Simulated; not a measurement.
# Cu2I2, a composed functional: a self-consistent calculation at fixed positions

Program: an electronic-structure code (development build), plane waves with its own PAW datasets. The cell is a known structure type with other elements put in, at an estimated volume. It was generated, and needn't be a real material.

## Input

Lengths are in Å, energies in eV and positions fractional. Keys for the starting density, mixing and convergence are left out.

```yaml
crystal:
  lattice:
    - [4.258568, 0.0, 0.0]
    - [2.129284, -6.01977, 0.0]
    - [0.0, 0.0, -4.882909]
  atoms:
    - { symbol: Cu, position: [0.392, 0.216, 0.75], spin: 1.0 }
    - { symbol: Cu, position: [0.608, 0.784, 0.25], spin: 1.0 }
    - { symbol: I, position: [0.133, 0.734, 0.75] }
    - { symbol: I, position: [0.867, 0.266, 0.25] }
kpoints:
  mp_grid: { grid: [3, 2, 2], shift: [0, 0, 0] }
magnetization:
  spin_polarized: true
scf:
  occupations: { method: fermi_dirac, width: 0.0571 }
hamiltonian:
  pseudopotentials: { kind: paw }
  xc:
    exchange: hjs_pbesol
    correlation: pbesol
    exx: { coeff: 0.21, omega: 0.269 }
basis:
  ecutwfc: 420
```

## Result

The hybrid ran on the mesh above. Its free energy and density were then corrected to a 5×3×4 mesh, by adding the change that a PBEsol run showed between the two meshes.

- Free energy: -28100.5018 eV per cell, -7025.1254 eV per atom (its zero depends on the PAW datasets)
- Valence electrons: 72
- k-points at the start of the run: 8
- Spin: collinear, with every site's spin moment under 0.01 μB

Electrons near each atom are the smooth valence density's integral over a sphere (radii in Å: Cu 1.40, I 1.40). The spheres may overlap, only waves up to 11 Å⁻¹ are summed, and the values aren't ionic charges.

| Atom | Electrons |
|---|---|
| Cu 1 | 17.86 |
| Cu 2 | 17.86 |
| I 3 | 15.03 |
| I 4 | 15.03 |

Long-wave Fourier components of the smooth valence density, as its integral over the cell times exp(-iG·r), in electrons:

| h k l | d, Å | Re | Im |
|---|---|---|---|
| 0 1 0 | 6.020 | 4.44 | 0.00 |
| 1 0 0 | 4.015 | -8.43 | 0.00 |
| 1 1 0 | 4.015 | -8.42 | 0.00 |
| 0 1 1 | 3.792 | 7.09 | 0.00 |
| 0 1 -1 | 3.792 | -7.09 | 0.00 |
| 1 0 1 | 3.101 | 34.0 | 0.00 |
| 1 0 -1 | 3.101 | -34.0 | 0.00 |
| 1 1 1 | 3.101 | -34.0 | 0.00 |
| 1 1 -1 | 3.101 | 34.0 | 0.00 |
| 0 2 0 | 3.010 | -46.4 | 0.00 |
| 1 2 0 | 2.921 | -2.85 | 0.00 |
| 1 -1 0 | 2.921 | -2.85 | 0.00 |
| 0 2 1 | 2.562 | 14.6 | 0.00 |
| 0 2 -1 | 2.562 | -14.6 | 0.00 |

This state isn't known to be the ground state.
